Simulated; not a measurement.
# TmCu3Ag, r2SCAN: a self-consistent calculation at fixed positions

Program: an electronic-structure code (development build), plane waves with its own PAW datasets. The cell is a known structure type with other elements put in, at an estimated volume. It was generated, and needn't be a real material.

## Input

Lengths are in Å, energies in eV and positions fractional. Keys for the starting density, mixing and convergence are left out.

```yaml
crystal:
  lattice:
    - [4.41717535, 0.0, 0.0]
    - [0.0, 4.41717535, 0.0]
    - [0.0, 0.0, 4.41717535]
  atoms:
    - { symbol: Tm, position: [0.0, 0.0, 0.0] }
    - { symbol: Cu, position: [0.0, 0.5, 0.5] }
    - { symbol: Cu, position: [0.5, 0.0, 0.5] }
    - { symbol: Cu, position: [0.5, 0.5, 0.0] }
    - { symbol: Ag, position: [0.5, 0.5, 0.5] }
kpoints:
  mp_grid: { grid: [4, 4, 4], shift: [0.5, 0.5, 0.5] }
magnetization:
  spin_polarized: false
scf:
  occupations: { method: fermi_dirac }
  lower_state_search: standard
hamiltonian:
  pseudopotentials: { kind: paw }
  xc: r2scan
basis:
  ecutwfc: 500
```

## Result

- Free energy: -40416.3500 eV per cell, -8083.2700 eV per atom (its zero depends on the PAW datasets)
- Energy extrapolated to zero smearing: -40416.1534 eV per cell
- Valence electrons: 99
- k-points at the start of the run: 32 (the crystal's symmetry wasn't imposed)
- Spin: not polarised

Electrons near each atom are the smooth valence density's integral over a sphere (radii in Å: Tm 1.40, Cu 1.40, Ag 1.40). The spheres may overlap, only waves up to 11 Å⁻¹ are summed, and the values aren't ionic charges.

| Atom | Electrons |
|---|---|
| Tm 1 | 20.95 |
| Cu 2 | 19.09 |
| Cu 3 | 19.09 |
| Cu 4 | 19.09 |
| Ag 5 | 19.00 |

Long-wave Fourier components of the smooth valence density, as its integral over the cell times exp(-iG·r), in electrons:

| h k l | d, Å | Re | Im |
|---|---|---|---|
| 0 0 1 | 4.417 | -13.5 | 0.00 |
| 0 1 0 | 4.417 | -13.5 | 0.00 |
| 1 0 0 | 4.417 | -13.5 | 0.00 |
| 0 1 1 | 3.123 | 14.2 | 0.00 |
| 0 1 -1 | 3.123 | 14.2 | 0.00 |
| 1 0 1 | 3.123 | 14.2 | 0.00 |
| 1 0 -1 | 3.123 | 14.2 | 0.00 |
| 1 1 0 | 3.123 | 14.2 | 0.00 |
| 1 -1 0 | 3.123 | 14.2 | 0.00 |
| 1 1 1 | 2.550 | 43.6 | 0.00 |
| 1 1 -1 | 2.550 | 43.6 | 0.00 |
| 1 -1 1 | 2.550 | 43.6 | 0.00 |
| 1 -1 -1 | 2.550 | 43.6 | 0.00 |
| 0 0 2 | 2.209 | 59.0 | 0.00 |

This state isn't known to be the ground state.
